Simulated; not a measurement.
# Ge4N4O2, PBE: a self-consistent calculation at fixed positions

Program: an electronic-structure code (development build), plane waves with its own PAW datasets. The cell is strained, with displaced atoms. It was generated, and needn't be a real material.

## Input

Lengths are in Å, energies in eV and positions fractional. Keys for the starting density, mixing and convergence are left out.

```yaml
crystal:
  lattice:
    - [4.47297, 2.840574, -0.017793]
    - [4.425493, -2.763531, -0.081732]
    - [0.054529, -0.056847, -4.941271]
  atoms:
    - { symbol: Ge, position: [0.332547, 0.02805, 0.617294] }
    - { symbol: Ge, position: [0.665628, 0.997704, 0.131753] }
    - { symbol: Ge, position: [0.971454, 0.695, 0.628321] }
    - { symbol: Ge, position: [0.031622, 0.311685, 0.111056] }
    - { symbol: "N", position: [0.342158, 0.056482, 0.280998] }
    - { symbol: "N", position: [0.644771, 0.952606, 0.790361] }
    - { symbol: "N", position: [0.951618, 0.658486, 0.285525] }
    - { symbol: "N", position: [0.046504, 0.3358, 0.797305] }
    - { symbol: O, position: [0.276899, 0.716152, 0.769405] }
    - { symbol: O, position: [0.735218, 0.256075, 0.267197] }
kpoints:
  mp_grid: { grid: [4, 4, 4], shift: [0.5, 0.0, 0.0] }
magnetization:
  spin_polarized: false
scf:
  occupations: { method: fermi_dirac, width: 0.0136 }
  lower_state_search: "off"
hamiltonian:
  pseudopotentials: { kind: paw }
  xc: pbe
basis:
  ecutwfc: 420
```

## Result

- Free energy: -19847.7056 eV per cell, -1984.7706 eV per atom (its zero depends on the PAW datasets)
- Energy extrapolated to zero smearing: -19847.7056 eV per cell
- Valence electrons: 88
- k-points at the start of the run: 32
- Spin: not polarised

Electrons near each atom are the smooth valence density's integral over a sphere (radii in Å: Ge 1.40, N 1.02, O 0.95). The spheres may overlap, only waves up to 11 Å⁻¹ are summed, and the values aren't ionic charges.

| Atom | Electrons |
|---|---|
| Ge 1 | 14.69 |
| Ge 2 | 15.04 |
| Ge 3 | 14.47 |
| Ge 4 | 15.01 |
| N 5 | 5.43 |
| N 6 | 5.33 |
| N 7 | 5.18 |
| N 8 | 5.39 |
| O 9 | 5.69 |
| O 10 | 5.80 |

Long-wave Fourier components of the smooth valence density, as the integral over the cell of the density times exp(-iG·r), in electrons:

| h k l | d, Å | Re | Im |
|---|---|---|---|
| 0 0 1 | 4.939 | 0.77 | 0.01 |
| 1 0 0 | 4.779 | 13.0 | -0.39 |
| 0 1 0 | 4.704 | 16.8 | -2.08 |
| 1 1 0 | 4.448 | -27.7 | 1.62 |
| 0 1 1 | 3.461 | -18.3 | -13.9 |
| 1 0 -1 | 3.448 | -14.3 | 8.74 |
| 1 0 1 | 3.421 | 16.3 | 9.89 |
| 0 1 -1 | 3.354 | 15.9 | -10.8 |
| 1 1 1 | 3.343 | 0.58 | -1.63 |
| 1 1 -1 | 3.269 | -0.27 | -0.80 |
| 1 -1 0 | 2.801 | -22.8 | 0.24 |
| 2 1 0 | 2.640 | -26.3 | 0.83 |
| 1 2 0 | 2.602 | -30.0 | 2.30 |
| 0 0 2 | 2.470 | -16.9 | -26.6 |

This state isn't known to be the ground state.
